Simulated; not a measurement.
# K2LaIrF6, PBE: a self-consistent calculation at fixed positions

Program: an electronic-structure code (development build), plane waves with its own PAW datasets. The cell is a known structure type with other elements put in, at an estimated volume. It was generated, and needn't be a real material.

## Input

Lengths are in Å, energies in eV and positions fractional. Keys for the starting density, mixing and convergence are left out.

```yaml
crystal:
  lattice:
    - [0.0, 4.107351, 4.107351]
    - [4.107351, 0.0, 4.107351]
    - [4.107351, 4.107351, 0.0]
  atoms:
    - { symbol: K, position: [0.25, 0.25, 0.25] }
    - { symbol: K, position: [0.75, 0.75, 0.75] }
    - { symbol: La, position: [0.5, 0.5, 0.5] }
    - { symbol: Ir, position: [0.0, 0.0, 0.0] }
    - { symbol: F, position: [0.7775, 0.2225, 0.2225] }
    - { symbol: F, position: [0.2225, 0.7775, 0.2225] }
    - { symbol: F, position: [0.2225, 0.7775, 0.7775] }
    - { symbol: F, position: [0.7775, 0.2225, 0.7775] }
    - { symbol: F, position: [0.2225, 0.2225, 0.7775] }
    - { symbol: F, position: [0.7775, 0.7775, 0.2225] }
kpoints:
  mp_grid: { grid: [4, 4, 4], shift: [0.0, 0.0, 0.0] }
magnetization:
  spin_polarized: false
scf:
  occupations: { method: fermi_dirac }
  lower_state_search: "off"
hamiltonian:
  pseudopotentials: { kind: paw }
  xc: pbe
basis:
  ecutwfc: 420
```

## Result

- Free energy: -26108.5467 eV per cell, -2610.8547 eV per atom (its zero depends on the PAW datasets)
- Energy extrapolated to zero smearing: -26108.3924 eV per cell
- Valence electrons: 88
- k-points at the start of the run: 8
- Spin: not polarised

Electrons near each atom are the smooth valence density's integral over a sphere (radii in Å: K 1.40, La 1.40, Ir 1.40, F 0.96). The spheres may overlap, only waves up to 11 Å⁻¹ are summed, and the values aren't ionic charges.

| Atom | Electrons |
|---|---|
| K 1 | 7.91 |
| K 2 | 7.91 |
| La 3 | 8.59 |
| Ir 4 | 18.15 |
| F 5 | 6.88 |
| F 6 | 6.88 |
| F 7 | 6.88 |
| F 8 | 6.88 |
| F 9 | 6.88 |
| F 10 | 6.88 |

Long-wave Fourier components of the smooth valence density, as its integral over the cell times exp(-iG·r), in electrons:

| h k l | d, Å | Re | Im |
|---|---|---|---|
| 0 0 1 | 4.743 | 12.8 | 0.00 |
| 0 1 0 | 4.743 | 12.8 | 0.00 |
| 1 0 0 | 4.743 | 12.8 | 0.00 |
| 1 1 1 | 4.743 | 12.8 | 0.00 |
| 0 1 1 | 4.107 | 19.0 | 0.00 |
| 1 0 1 | 4.107 | 19.0 | 0.00 |
| 1 1 0 | 4.107 | 19.0 | 0.00 |
| 0 1 -1 | 2.904 | 13.8 | 0.00 |
| 1 0 -1 | 2.904 | 13.8 | 0.00 |
| 1 1 2 | 2.904 | 13.8 | 0.00 |
| 1 2 1 | 2.904 | 13.8 | 0.00 |
| 1 -1 0 | 2.904 | 13.8 | 0.00 |
| 2 1 1 | 2.904 | 13.8 | 0.00 |
| 0 1 2 | 2.477 | 3.79 | 0.00 |

This state isn't known to be the ground state.
